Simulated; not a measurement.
# Br4Sn4Hg4, a composed functional: a self-consistent calculation at fixed positions

Program: an electronic-structure code (development build), plane waves with its own PAW datasets. The cell is a known structure type with other elements put in, at an estimated volume. It was generated, and needn't be a real material.

## Input

Lengths are in Å, energies in eV and positions fractional. Keys for the starting density, mixing and convergence are left out.

```yaml
crystal:
  lattice:
    - [7.987072, 0.0, 0.0]
    - [0.0, 8.64091, 0.0]
    - [0.0, 0.0, 4.839679]
  atoms:
    - { symbol: Br, position: [0.2067, 0.3697, 0.25] }
    - { symbol: Br, position: [0.7933, 0.6303, 0.75] }
    - { symbol: Br, position: [0.7067, 0.1303, 0.25] }
    - { symbol: Br, position: [0.2933, 0.8697, 0.75] }
    - { symbol: Sn, position: [0.342, 0.0597, 0.25] }
    - { symbol: Sn, position: [0.658, 0.9403, 0.75] }
    - { symbol: Sn, position: [0.842, 0.4403, 0.25] }
    - { symbol: Sn, position: [0.158, 0.5597, 0.75] }
    - { symbol: Hg, position: [0.489, 0.664, 0.25] }
    - { symbol: Hg, position: [0.511, 0.336, 0.75] }
    - { symbol: Hg, position: [0.989, 0.836, 0.25] }
    - { symbol: Hg, position: [0.011, 0.164, 0.75] }
kpoints:
  mp_grid: { grid: [3, 2, 4], shift: [0.5, 0.0, 0.5] }
magnetization:
  spin_polarized: false
scf:
  occupations: { method: gaussian, width: 0.0972 }
  lower_state_search: "off"
hamiltonian:
  pseudopotentials: { kind: paw }
  xc: { exchange: r2scan, correlation: pbe }
basis:
  ecutwfc: 500
```

## Result

- Free energy: -90624.3493 eV per cell, -7552.0291 eV per atom (its zero depends on the PAW datasets)
- Energy extrapolated to zero smearing: -90624.3459 eV per cell
- Valence electrons: 164
- k-points at the start of the run: 8
- Spin: not polarised

Electrons near each atom are the smooth valence density's integral over a sphere (radii in Å: Br 1.40, Sn 1.40, Hg 1.40). The spheres may overlap, only waves up to 11 Å⁻¹ are summed, and the values aren't ionic charges.

| Atom | Electrons |
|---|---|
| Br 1 | 6.14 |
| Br 2 | 6.14 |
| Br 3 | 6.14 |
| Br 4 | 6.14 |
| Sn 5 | 11.98 |
| Sn 6 | 11.98 |
| Sn 7 | 11.98 |
| Sn 8 | 11.98 |
| Hg 9 | 18.52 |
| Hg 10 | 18.52 |
| Hg 11 | 18.52 |
| Hg 12 | 18.52 |

Long-wave Fourier components of the smooth valence density, as its integral over the cell times exp(-iG·r), in electrons:

| h k l | d, Å | Re | Im |
|---|---|---|---|
| 1 1 0 | 5.865 | 8.04 | 0.00 |
| 1 -1 0 | 5.865 | 8.04 | 0.00 |
| 0 2 0 | 4.321 | -0.61 | 0.00 |
| 0 1 1 | 4.223 | 25.5 | 0.00 |
| 0 1 -1 | 4.223 | -25.5 | 0.00 |
| 2 0 0 | 3.994 | 29.9 | 0.00 |
| 1 2 0 | 3.800 | -10.0 | 0.00 |
| 1 -2 0 | 3.800 | 10.0 | 0.00 |
| 1 1 1 | 3.733 | -17.1 | 0.00 |
| 1 1 -1 | 3.733 | 17.1 | 0.00 |
| 1 -1 1 | 3.733 | -17.1 | 0.00 |
| 1 -1 -1 | 3.733 | 17.1 | 0.00 |
| 2 1 0 | 3.625 | -0.10 | 0.00 |
| 2 -1 0 | 3.625 | 0.10 | 0.00 |

This state isn't known to be the ground state.
